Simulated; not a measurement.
# P8Pa6, r2SCAN: a self-consistent calculation at fixed positions

Program: an electronic-structure code (development build), plane waves with its own PAW datasets. The cell is strained, with displaced atoms. It was generated, and needn't be a real material.

## Input

Lengths are in Å, energies in eV and positions fractional. Keys for the starting density, mixing and convergence are left out.

```yaml
crystal:
  lattice:
    - [-4.138349, 4.233722, 4.246971]
    - [4.052416, -4.288764, 4.216079]
    - [4.191588, 4.342002, -4.302012]
  atoms:
    - { symbol: P, position: [0.193291, 0.191178, 0.169] }
    - { symbol: P, position: [0.834528, 0.511947, 0.99141] }
    - { symbol: P, position: [0.553466, 0.024028, 0.35771] }
    - { symbol: P, position: [0.985136, 0.830896, 0.504265] }
    - { symbol: P, position: [0.31726, 0.464738, 0.968891] }
    - { symbol: P, position: [0.680175, 0.66738, 0.673678] }
    - { symbol: P, position: [0.998669, 0.374564, 0.495051] }
    - { symbol: P, position: [0.476027, 0.947765, 0.803343] }
    - { symbol: Pa, position: [0.254492, 0.597836, 0.361791] }
    - { symbol: Pa, position: [0.405801, 0.238677, 0.612057] }
    - { symbol: Pa, position: [0.755136, 0.861075, 0.132402] }
    - { symbol: Pa, position: [0.071815, 0.722445, 0.857032] }
    - { symbol: Pa, position: [0.618287, 0.394096, 0.279493] }
    - { symbol: Pa, position: [0.894658, 0.107448, 0.748873] }
kpoints:
  mp_grid: { grid: [3, 3, 3], shift: [0.5, 0.0, 0.0] }
magnetization:
  spin_polarized: false
scf:
  occupations: { method: fermi_dirac }
  lower_state_search: "off"
hamiltonian:
  pseudopotentials: { kind: paw }
  xc: r2scan
basis:
  ecutwfc: 500
```

## Result

- Free energy: -88034.4833 eV per cell, -6288.1774 eV per atom (its zero depends on the PAW datasets)
- Energy extrapolated to zero smearing: -88034.1652 eV per cell
- Valence electrons: 118
- k-points at the start of the run: 14
- Spin: not polarised

Electrons near each atom are the smooth valence density's integral over a sphere (radii in Å: P 1.39, Pa 1.40). The spheres may overlap, only waves up to 11 Å⁻¹ are summed, and the values aren't ionic charges.

| Atom | Electrons |
|---|---|
| P 1 | 4.93 |
| P 2 | 4.84 |
| P 3 | 4.75 |
| P 4 | 4.82 |
| P 5 | 4.69 |
| P 6 | 5.02 |
| P 7 | 4.74 |
| P 8 | 4.54 |
| Pa 9 | 9.74 |
| Pa 10 | 9.65 |
| Pa 11 | 9.67 |
| Pa 12 | 9.80 |
| Pa 13 | 9.78 |
| Pa 14 | 9.75 |

Long-wave Fourier components of the smooth valence density, as the integral over the cell of the density times exp(-iG·r), in electrons:

| h k l | d, Å | Re | Im |
|---|---|---|---|
| 0 1 -1 | 6.061 | 1.93 | -0.27 |
| 1 0 0 | 5.985 | 1.58 | 3.74 |
| 0 0 1 | 5.980 | -4.17 | 1.16 |
| 1 0 -1 | 5.965 | 5.59 | -4.66 |
| 1 -1 0 | 5.905 | 5.46 | -2.20 |
| 0 1 0 | 5.845 | -4.32 | 1.34 |
| 1 -1 1 | 4.287 | 5.44 | -0.25 |
| 1 1 -1 | 4.231 | -3.78 | -1.49 |
| 1 -1 -1 | 4.121 | 0.22 | 3.20 |
| 0 1 -2 | 3.511 | 2.18 | 12.6 |
| 1 1 -2 | 3.493 | -4.87 | -12.1 |
| 1 0 1 | 3.457 | 6.61 | 12.4 |
| 1 -2 1 | 3.457 | -9.70 | -8.01 |
| 2 -1 0 | 3.452 | -1.17 | 12.2 |

This state isn't known to be the ground state.
